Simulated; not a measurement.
# Pd4Ca2, PBE: a self-consistent calculation at fixed positions

Program: an electronic-structure code (development build), plane waves with its own PAW datasets. The cell is a known structure type with other elements put in, at an estimated volume. It was generated, and needn't be a real material.

## Input

Lengths are in Å, energies in eV and positions fractional. Keys for the starting density, mixing and convergence are left out.

```yaml
crystal:
  lattice:
    - [0.0, 4.438816, 0.0]
    - [3.442928, -2.219408, 3.860252]
    - [3.442928, 2.219408, -3.860252]
  atoms:
    - { symbol: Pd, position: [0.33, 0.28, 0.12] }
    - { symbol: Pd, position: [0.33, 0.88, 0.72] }
    - { symbol: Pd, position: [0.67, 0.12, 0.28] }
    - { symbol: Pd, position: [0.67, 0.72, 0.88] }
    - { symbol: Ca, position: [0.895, 0.645, 0.355] }
    - { symbol: Ca, position: [0.105, 0.355, 0.645] }
kpoints:
  mp_grid: { grid: [5, 4, 4], shift: [0.5, 0.5, 0.5] }
magnetization:
  spin_polarized: false
scf:
  occupations: { method: cold, width: 0.013 }
  lower_state_search: "off"
hamiltonian:
  pseudopotentials: { kind: paw }
  xc: pbe
basis:
  ecutwfc: 420
```

## Result

- Free energy: -31527.1905 eV per cell, -5254.5317 eV per atom (its zero depends on the PAW datasets)
- Energy extrapolated to zero smearing: -31527.1905 eV per cell
- Valence electrons: 92
- k-points at the start of the run: 26
- Spin: not polarised

Electrons near each atom are the smooth valence density's integral over a sphere (radii in Å: Pd 1.40, Ca 1.40). The spheres may overlap, only waves up to 11 Å⁻¹ are summed, and the values aren't ionic charges.

| Atom | Electrons |
|---|---|
| Pd 1 | 17.38 |
| Pd 2 | 17.38 |
| Pd 3 | 17.38 |
| Pd 4 | 17.38 |
| Ca 5 | 8.61 |
| Ca 6 | 8.61 |

Long-wave Fourier components of the smooth valence density, as the integral over the cell of the density times exp(-iG·r), in electrons:

| h k l | d, Å | Re | Im |
|---|---|---|---|
| 0 0 1 | 5.139 | 7.01 | 0.00 |
| 0 1 0 | 5.139 | 7.01 | 0.00 |
| 0 1 -1 | 3.860 | 26.1 | 0.00 |
| 1 0 0 | 3.848 | -15.8 | 0.00 |
| 1 -1 1 | 3.848 | 15.8 | 0.00 |
| 0 1 1 | 3.443 | -29.2 | 0.00 |
| 1 0 -1 | 2.683 | -20.8 | 0.00 |
| 1 -1 2 | 2.683 | 20.8 | 0.00 |
| 1 1 0 | 2.683 | -20.8 | 0.00 |
| 1 -2 1 | 2.683 | 20.8 | 0.00 |
| 0 0 2 | 2.569 | -20.1 | 0.00 |
| 0 2 0 | 2.569 | -20.1 | 0.00 |
| 1 0 2 | 2.566 | -23.4 | 0.00 |
| 1 1 1 | 2.566 | 23.4 | 0.00 |

This state isn't known to be the ground state.
